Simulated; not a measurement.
# Os4Se8, PBE: a self-consistent calculation at fixed positions

Program: an electronic-structure code (development build), plane waves with its own PAW datasets. The cell is a slab in vacuum. It was generated, and needn't be a real material.

## Input

Lengths are in Å, energies in eV and positions fractional. Keys for the starting density, mixing and convergence are left out.

```yaml
crystal:
  lattice:
    - [6.060886, 0.0, 0.0]
    - [0.007854, 6.050027, 0.0]
    - [0.0, 0.0, 16.313578]
  atoms:
    - { symbol: Os, position: [0.994219, 0.026667, 0.00931] }
    - { symbol: Os, position: [0.485032, 0.497546, 0.019479] }
    - { symbol: Os, position: [0.022304, 0.498731, 0.195958] }
    - { symbol: Os, position: [0.486648, 0.000539, 0.211058] }
    - { symbol: Se, position: [0.349602, 0.404429, 0.15414] }
    - { symbol: Se, position: [0.897245, 0.133587, 0.227927] }
    - { symbol: Se, position: [0.631077, 0.88706, 0.069143] }
    - { symbol: Se, position: [0.142169, 0.58106, 0.331251] }
    - { symbol: Se, position: [0.647554, 0.618862, 0.241167] }
    - { symbol: Se, position: [0.145716, 0.914454, 0.162449] }
    - { symbol: Se, position: [0.382229, 0.113234, 0.342299] }
    - { symbol: Se, position: [0.889599, 0.348216, 0.065752] }
kpoints:
  mp_grid: { grid: [3, 3, 1], shift: [0.5, 0.0, 0.0] }
magnetization:
  spin_polarized: false
scf:
  occupations: { method: fermi_dirac }
  lower_state_search: "off"
hamiltonian:
  pseudopotentials: { kind: paw }
  xc: pbe
basis:
  ecutwfc: 420
```

## Result

- Free energy: -89279.7275 eV per cell, -7439.9773 eV per atom (its zero depends on the PAW datasets)
- Energy extrapolated to zero smearing: -89279.5599 eV per cell
- Valence electrons: 192
- k-points at the start of the run: 5
- Spin: not polarised

Electrons near each atom are the smooth valence density's integral over a sphere (radii in Å: Os 1.40, Se 1.40). The spheres may overlap, only waves up to 11 Å⁻¹ are summed, and the values aren't ionic charges.

| Atom | Electrons |
|---|---|
| Os 1 | 14.67 |
| Os 2 | 14.49 |
| Os 3 | 15.33 |
| Os 4 | 15.01 |
| Se 5 | 15.48 |
| Se 6 | 15.26 |
| Se 7 | 14.98 |
| Se 8 | 14.86 |
| Se 9 | 15.03 |
| Se 10 | 15.36 |
| Se 11 | 14.88 |
| Se 12 | 15.29 |

Long-wave Fourier components of the smooth valence density, as the integral over the cell of the density times exp(-iG·r), in electrons:

| h k l | d, Å | Re | Im |
|---|---|---|---|
| 0 0 1 | 16.314 | 72.6 | -130 |
| 0 0 2 | 8.157 | -31.0 | -50.5 |
| 1 0 0 | 6.061 | 2.76 | -7.88 |
| 0 1 0 | 6.050 | 0.23 | -9.09 |
| 1 0 1 | 5.681 | -7.09 | 14.9 |
| 1 0 -1 | 5.681 | 16.6 | 17.3 |
| 0 1 1 | 5.673 | -2.39 | -3.30 |
| 0 1 -1 | 5.673 | 5.49 | -6.12 |
| 0 0 3 | 5.438 | 5.98 | 3.15 |
| 1 0 2 | 4.865 | 12.3 | 8.48 |
| 1 0 -2 | 4.865 | -14.0 | 18.2 |
| 0 1 2 | 4.859 | 0.23 | -4.21 |
| 0 1 -2 | 4.859 | 4.08 | -3.37 |
| 1 1 0 | 4.285 | -3.52 | -5.99 |

This state isn't known to be the ground state.
